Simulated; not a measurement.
# Au2Br6Cs2, a composed functional: a self-consistent calculation at fixed positions

Program: an electronic-structure code (development build), plane waves with its own PAW datasets. The cell is a known structure type with other elements put in, at an estimated volume. It was generated, and needn't be a real material.

## Input

Lengths are in Å, energies in eV and positions fractional. Keys for the starting density, mixing and convergence are left out.

```yaml
crystal:
  lattice:
    - [0.0, 7.54645, 0.0]
    - [7.54645, 0.0, 0.0]
    - [3.773225, 3.773225, -5.487391]
  atoms:
    - { symbol: Au, position: [0.5, 0.5, 0.0] }
    - { symbol: Br, position: [0.225, 0.225, 0.55] }
    - { symbol: Br, position: [0.775, 0.775, 0.45] }
    - { symbol: Cs, position: [0.75, 0.25, 0.5] }
    - { symbol: Cs, position: [0.25, 0.75, 0.5] }
    - { symbol: Br, position: [0.273, 0.273, 0.0] }
    - { symbol: Br, position: [0.273, 0.727, 0.0] }
    - { symbol: Br, position: [0.727, 0.727, 0.0] }
    - { symbol: Br, position: [0.727, 0.273, 0.0] }
    - { symbol: Au, position: [0.0, 0.0, 0.0] }
kpoints:
  mp_grid: { grid: [2, 2, 2], shift: [0, 0, 0] }
magnetization:
  spin_polarized: false
scf:
  occupations: { method: fermi_dirac }
hamiltonian:
  pseudopotentials: { kind: paw }
  xc: { preset: r2scan0, exx: 0.161 }
basis:
  ecutwfc: 500
```

## Result

The hybrid ran on the mesh above. Its free energy and density were then corrected to a 3×3×4 mesh, by adding the change that an r2SCAN run showed between the two meshes.

- Free energy: -54460.4944 eV per cell, -5446.0494 eV per atom (its zero depends on the PAW datasets)
- Valence electrons: 98
- k-points at the start of the run: 4
- Spin: not polarised

Electrons near each atom are the smooth valence density's integral over a sphere (radii in Å: Au 1.40, Br 1.40, Cs 1.40). The spheres may overlap, only waves up to 11 Å⁻¹ are summed, and the values aren't ionic charges.

| Atom | Electrons |
|---|---|
| Au 1 | 18.04 |
| Br 2 | 6.16 |
| Br 3 | 6.16 |
| Cs 4 | 6.68 |
| Cs 5 | 6.68 |
| Br 6 | 6.17 |
| Br 7 | 6.17 |
| Br 8 | 6.17 |
| Br 9 | 6.17 |
| Au 10 | 17.83 |

Long-wave Fourier components of the smooth valence density, as its integral over the cell times exp(-iG·r), in electrons:

| h k l | d, Å | Re | Im |
|---|---|---|---|
| 0 1 0 | 6.218 | -1.42 | 0.00 |
| 0 1 1 | 6.218 | -1.42 | 0.00 |
| 1 0 0 | 6.218 | -1.42 | 0.00 |
| 1 0 1 | 6.218 | -1.42 | 0.00 |
| 0 0 1 | 5.487 | 31.2 | 0.00 |
| 1 1 1 | 5.336 | 31.0 | 0.00 |
| 1 -1 0 | 5.336 | 31.0 | 0.00 |
| 1 1 0 | 3.826 | 29.0 | 0.00 |
| 1 1 2 | 3.826 | 29.0 | 0.00 |
| 1 -1 1 | 3.826 | 29.0 | 0.00 |
| 1 -1 -1 | 3.826 | 29.0 | 0.00 |
| 0 2 1 | 3.773 | 28.8 | 0.00 |
| 2 0 1 | 3.773 | 28.8 | 0.00 |
| 0 1 2 | 3.292 | -4.90 | 0.00 |

This state isn't known to be the ground state.
